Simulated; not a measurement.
# SnTl2As2S6, r2SCAN: a self-consistent calculation at fixed positions

Program: an electronic-structure code (development build), plane waves with its own PAW datasets. The cell is a slab in vacuum. It was generated, and needn't be a real material.

## Input

Lengths are in Å, energies in eV and positions fractional. Keys for the starting density, mixing and convergence are left out.

```yaml
crystal:
  lattice:
    - [6.568847, 0.0, 0.0]
    - [-3.265938, 9.089144, 0.0]
    - [0.0, 0.0, 20.87813712]
  atoms:
    - { symbol: Sn, position: [0.862036, 0.198816, 0.50143878] }
    - { symbol: Tl, position: [0.523189, 0.565773, 0.4822931] }
    - { symbol: Tl, position: [0.175538, 0.828358, 0.51027675] }
    - { symbol: As, position: [0.395513, 0.290359, 0.58657624] }
    - { symbol: As, position: [0.299766, 0.110742, 0.4107334] }
    - { symbol: S, position: [0.053272, 0.130817, 0.59287556] }
    - { symbol: S, position: [0.732513, 0.928152, 0.47461938] }
    - { symbol: S, position: [0.546395, 0.10263, 0.57385931] }
    - { symbol: S, position: [0.64621, 0.266182, 0.40712445] }
    - { symbol: S, position: [0.959547, 0.471268, 0.52532634] }
    - { symbol: S, position: [0.158081, 0.282367, 0.42807252] }
kpoints:
  mp_grid: { grid: [3, 2, 1], shift: [0.0, 0.5, 0.0] }
magnetization:
  spin_polarized: false
scf:
  occupations: { method: fermi_dirac }
  lower_state_search: "off"
hamiltonian:
  pseudopotentials: { kind: paw }
  xc: r2scan
efield:
  axis: 3
  dipole_correction: true
  amplitude: 0.247
basis:
  ecutwfc: 500
```

## Result

- Free energy: -44119.2413 eV per cell, -4010.8401 eV per atom (its zero depends on the PAW datasets)
- Energy extrapolated to zero smearing: -44119.1722 eV per cell
- Valence electrons: 106
- k-points at the start of the run: 3
- Spin: not polarised

Electrons near each atom are the smooth valence density's integral over a sphere (radii in Å: Sn 1.40, Tl 1.40, As 1.40, S 1.32). The spheres may overlap, only waves up to 11 Å⁻¹ are summed, and the values aren't ionic charges.

| Atom | Electrons |
|---|---|
| Sn 1 | 12.34 |
| Tl 2 | 11.11 |
| Tl 3 | 11.11 |
| As 4 | 13.82 |
| As 5 | 13.98 |
| S 6 | 5.28 |
| S 7 | 5.15 |
| S 8 | 5.23 |
| S 9 | 5.24 |
| S 10 | 5.14 |
| S 11 | 5.41 |

Long-wave Fourier components of the smooth valence density, as its integral over the cell times exp(-iG·r), in electrons:

| h k l | d, Å | Re | Im |
|---|---|---|---|
| 0 0 1 | 20.878 | -96.6 | -0.71 |
| 0 0 2 | 10.439 | 71.9 | 1.15 |
| 0 1 0 | 9.089 | 12.2 | -36.6 |
| 0 1 1 | 8.334 | -9.00 | 27.6 |
| 0 1 -1 | 8.334 | -11.1 | 33.3 |
| 0 0 3 | 6.959 | -41.0 | -1.19 |
| 0 1 2 | 6.855 | 2.64 | -9.75 |
| 0 1 -2 | 6.855 | 6.59 | -19.1 |
| 1 0 0 | 6.182 | -8.72 | -13.7 |
| 1 -1 0 | 6.174 | 9.70 | -11.2 |
| 1 0 1 | 5.928 | 6.07 | 11.0 |
| 1 0 -1 | 5.928 | 7.16 | 10.7 |
| 1 -1 1 | 5.920 | -9.01 | 9.04 |
| 1 -1 -1 | 5.920 | -5.87 | 7.31 |

This state isn't known to be the ground state.
